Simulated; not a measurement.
# Mg4Yb2Li2, PBE +U: a self-consistent calculation at fixed positions

Program: an electronic-structure code (development build), plane waves with its own PAW datasets. The cell is a known structure type with other elements put in, at an estimated volume. It was generated, and needn't be a real material.

## Input

Lengths are in Å, energies in eV and positions fractional. Keys for the starting density, mixing and convergence are left out.

```yaml
crystal:
  lattice:
    - [1.78008821, 1.02773455, 6.07021081]
    - [-1.78008821, 3.08320366, 0.0]
    - [5.34026463, -1.02773455, -6.07021081]
  atoms:
    - { symbol: Mg, position: [0.02, 0.74, 0.24] }
    - { symbol: Mg, position: [0.52, 0.74, 0.74] }
    - { symbol: Mg, position: [0.48, 0.26, 0.26] }
    - { symbol: Mg, position: [0.98, 0.26, 0.76] }
    - { symbol: Yb, position: [0.0, 0.0, 0.0] }
    - { symbol: Yb, position: [0.5, 0.0, 0.5] }
    - { symbol: Li, position: [0.0, 0.5, 0.5] }
    - { symbol: Li, position: [0.5, 0.5, 0.0] }
kpoints:
  mp_grid: { grid: [4, 6, 3], shift: [0.0, 0.0, 0.0] }
magnetization:
  spin_polarized: true
scf:
  occupations: { method: fermi_dirac }
hamiltonian:
  pseudopotentials: { kind: paw }
  xc: pbe
  hubbard:
    projectors: all-electron-ortho-atomic
    sites: [{ species: Yb, l: f, u_eff: 7.29 }]
basis:
  ecutwfc: 420
```

## Result

- Free energy: -35681.7636 eV per cell, -4460.2204 eV per atom (its zero depends on the PAW datasets)
- Energy extrapolated to zero smearing: -35681.6927 eV per cell
- Valence electrons: 94
- k-points at the start of the run: 38 (the crystal's symmetry wasn't imposed)
- Spin: collinear, with every site's spin moment under 0.01 μB

Electrons near each atom are the smooth valence density's integral over a sphere (radii in Å: Mg 1.40, Yb 1.40, Li 1.40). The spheres may overlap, only waves up to 11 Å⁻¹ are summed, and the values aren't ionic charges.

| Atom | Electrons |
|---|---|
| Mg 1 | 9.43 |
| Mg 2 | 9.43 |
| Mg 3 | 9.43 |
| Mg 4 | 9.43 |
| Yb 5 | 22.77 |
| Yb 6 | 22.77 |
| Li 7 | 2.86 |
| Li 8 | 2.86 |

Long-wave Fourier components of the smooth valence density, as its integral over the cell times exp(-iG·r), in electrons:

| h k l | d, Å | Re | Im |
|---|---|---|---|
| 1 0 -1 | 6.070 | 44.8 | 0.00 |
| 0 1 0 | 3.040 | 27.5 | 0.00 |
| 0 1 -2 | 3.040 | 27.5 | 0.00 |
| 1 0 1 | 3.040 | 27.5 | 0.00 |
| 2 0 -2 | 3.035 | 10.8 | 0.00 |
| 1 1 -1 | 2.920 | 8.38 | 0.00 |
| 0 0 2 | 2.920 | 8.39 | 0.00 |
| 1 -1 1 | 2.920 | 8.38 | 0.00 |
| 1 -1 -1 | 2.553 | 58.1 | 0.00 |
| 1 1 -3 | 2.553 | 58.1 | 0.00 |
| 2 0 0 | 2.553 | 58.1 | 0.00 |
| 2 1 -2 | 2.353 | 16.9 | 0.00 |
| 1 0 -3 | 2.353 | 16.9 | 0.00 |
| 2 -1 0 | 2.353 | 16.9 | 0.00 |

This state isn't known to be the ground state.
